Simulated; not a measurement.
# Ru4Si4Ce2, PBE: a self-consistent calculation at fixed positions

Program: an electronic-structure code (development build), plane waves with its own PAW datasets. The cell matches entry 1527725 of the Crystallography Open Database, at 1.017 times its volume per atom.

## Input

Lengths are in Å, energies in eV and positions fractional. Keys for the starting density, mixing and convergence are left out.

```yaml
crystal:
  lattice:
    - [0.0, 4.20837508, 0.0]
    - [2.10418754, -2.10418754, 4.92435191]
    - [-4.20837508, 0.0, 9.84870382]
  atoms:
    - { symbol: Ru, position: [0.125, 0.25, 0.625] }
    - { symbol: Ru, position: [0.625, 0.25, 0.125] }
    - { symbol: Ru, position: [0.375, 0.75, 0.875] }
    - { symbol: Ru, position: [0.875, 0.75, 0.375] }
    - { symbol: Si, position: [0.1842, 0.3684, 0.1842] }
    - { symbol: Si, position: [0.6842, 0.3684, 0.6842] }
    - { symbol: Si, position: [0.3158, 0.6316, 0.3158] }
    - { symbol: Si, position: [0.8158, 0.6316, 0.8158] }
    - { symbol: Ce, position: [0.0, 0.0, 0.0] }
    - { symbol: Ce, position: [0.5, 0.0, 0.5] }
kpoints:
  mp_grid: { grid: [5, 5, 3], shift: [0.0, 0.5, 0.5] }
magnetization:
  spin_polarized: true
scf:
  occupations: { method: gaussian, width: 0.0555 }
hamiltonian:
  pseudopotentials: { kind: paw }
  xc: pbe
basis:
  ecutwfc: 420
```

## Result

- Free energy: -39217.7925 eV per cell, -3921.7792 eV per atom (its zero depends on the PAW datasets)
- Energy extrapolated to zero smearing: -39217.7825 eV per cell
- Valence electrons: 104
- k-points at the start of the run: 24
- Spin: collinear
- Total spin moment of the cell: about 1.1 μB

Electrons near each atom are the smooth valence density's integral over a sphere (radii in Å: Ru 1.40, Si 1.40, Ce 1.40). The spheres may overlap, only waves up to 11 Å⁻¹ are summed, and the values aren't ionic charges. The spin moments are the program's own, from other spheres that don't overlap.

| Atom | Electrons | Spin moment, μB |
|---|---|---|
| Ru 1 | 15.40 | -0.01 |
| Ru 2 | 15.40 | -0.01 |
| Ru 3 | 15.40 | -0.01 |
| Ru 4 | 15.40 | -0.01 |
| Si 5 | 3.86 | 0.00 |
| Si 6 | 3.86 | 0.00 |
| Si 7 | 3.86 | 0.00 |
| Si 8 | 3.86 | 0.00 |
| Ce 9 | 9.29 | 0.46 |
| Ce 10 | 9.29 | 0.46 |

Long-wave Fourier components of the smooth valence density, as its integral over the cell times exp(-iG·r), in electrons:

| h k l | d, Å | Re | Im |
|---|---|---|---|
| 0 1 2 | 4.924 | -37.3 | 0.00 |
| 0 0 2 | 3.870 | 7.93 | 0.00 |
| 0 1 0 | 3.870 | 7.93 | 0.00 |
| 1 0 1 | 3.870 | 7.93 | 0.00 |
| 1 -1 -1 | 3.870 | 7.93 | 0.00 |
| 1 0 -1 | 2.976 | -25.3 | 0.00 |
| 1 -1 1 | 2.976 | -25.3 | 0.00 |
| 0 2 2 | 2.588 | 8.82 | 0.00 |
| 0 1 4 | 2.588 | 8.81 | 0.00 |
| 1 1 3 | 2.588 | 8.81 | 0.00 |
| 1 -2 -3 | 2.588 | 8.81 | 0.00 |
| 1 0 3 | 2.547 | 38.7 | 0.00 |
| 1 1 1 | 2.547 | 38.7 | 0.00 |
| 1 -2 -1 | 2.547 | 38.7 | 0.00 |

This state isn't known to be the ground state. An open f shell has many self-consistent states, and a run often ends in a higher one.
